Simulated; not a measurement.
# Si2Mn2Tm, PBE: a self-consistent calculation at fixed positions

Program: an electronic-structure code (development build), plane waves with its own PAW datasets. The cell is a known structure type with other elements put in, then strained and with its atoms displaced. It was generated, and needn't be a real material.

## Input

Lengths are in Å, energies in eV and positions fractional. Keys for the starting density, mixing and convergence are left out.

```yaml
crystal:
  lattice:
    - [4.16017, 0.034459, -0.046709]
    - [-2.050243, 3.564028, -0.013462]
    - [-0.078292, -0.071257, 6.859203]
  atoms:
    - { symbol: Si, position: [0.31152, 0.649134, 0.281502] }
    - { symbol: Si, position: [0.638394, 0.324836, 0.744501] }
    - { symbol: Mn, position: [0.37003, 0.673547, 0.607522] }
    - { symbol: Mn, position: [0.645304, 0.324757, 0.394698] }
    - { symbol: Tm, position: [0.01007, 0.026338, 0.980062] }
kpoints:
  mp_grid: { grid: [5, 5, 3], shift: [0.0, 0.0, 0.5] }
magnetization:
  spin_polarized: true
scf:
  occupations: { method: fermi_dirac }
hamiltonian:
  pseudopotentials: { kind: paw }
  xc: pbe
basis:
  ecutwfc: 420
```

## Result

- Free energy: -21981.1007 eV per cell, -4396.2201 eV per atom (its zero depends on the PAW datasets)
- Energy extrapolated to zero smearing: -21980.9285 eV per cell
- Valence electrons: 61
- k-points at the start of the run: 38
- Spin: collinear
- Total spin moment of the cell: about 4.3 μB

Electrons near each atom are the smooth valence density's integral over a sphere (radii in Å: Si 1.40, Mn 1.40, Tm 1.40). The spheres may overlap, only waves up to 11 Å⁻¹ are summed, and the values aren't ionic charges. The spin moments are the program's own, from other spheres that don't overlap.

| Atom | Electrons | Spin moment, μB |
|---|---|---|
| Si 1 | 3.50 | -0.11 |
| Si 2 | 3.50 | -0.12 |
| Mn 3 | 14.48 | 2.68 |
| Mn 4 | 14.38 | 2.90 |
| Tm 5 | 20.79 | -1.42 |

Long-wave Fourier components of the smooth valence density, as its integral over the cell times exp(-iG·r), in electrons:

| h k l | d, Å | Re | Im |
|---|---|---|---|
| 0 0 1 | 6.857 | -1.68 | 2.85 |
| 1 0 0 | 3.622 | 0.57 | -0.67 |
| 0 1 0 | 3.580 | 4.79 | -3.05 |
| 1 -1 0 | 3.571 | 7.00 | 2.11 |
| 0 0 2 | 3.428 | 18.7 | 4.64 |
| 1 0 -1 | 3.243 | 19.3 | -2.48 |
| 0 1 -1 | 3.201 | 33.1 | -4.81 |
| 1 -1 -1 | 3.179 | 32.7 | -1.61 |
| 1 0 1 | 3.164 | 35.1 | -0.32 |
| 1 -1 1 | 3.156 | 12.2 | 3.98 |
| 0 1 1 | 3.147 | 14.3 | -0.66 |
| 1 0 -2 | 2.528 | 24.5 | -4.63 |
| 0 1 -2 | 2.502 | -4.13 | -5.80 |
| 1 -1 -2 | 2.485 | -3.42 | -1.16 |

This state isn't known to be the ground state. An open f shell has many self-consistent states, and a run often ends in a higher one.
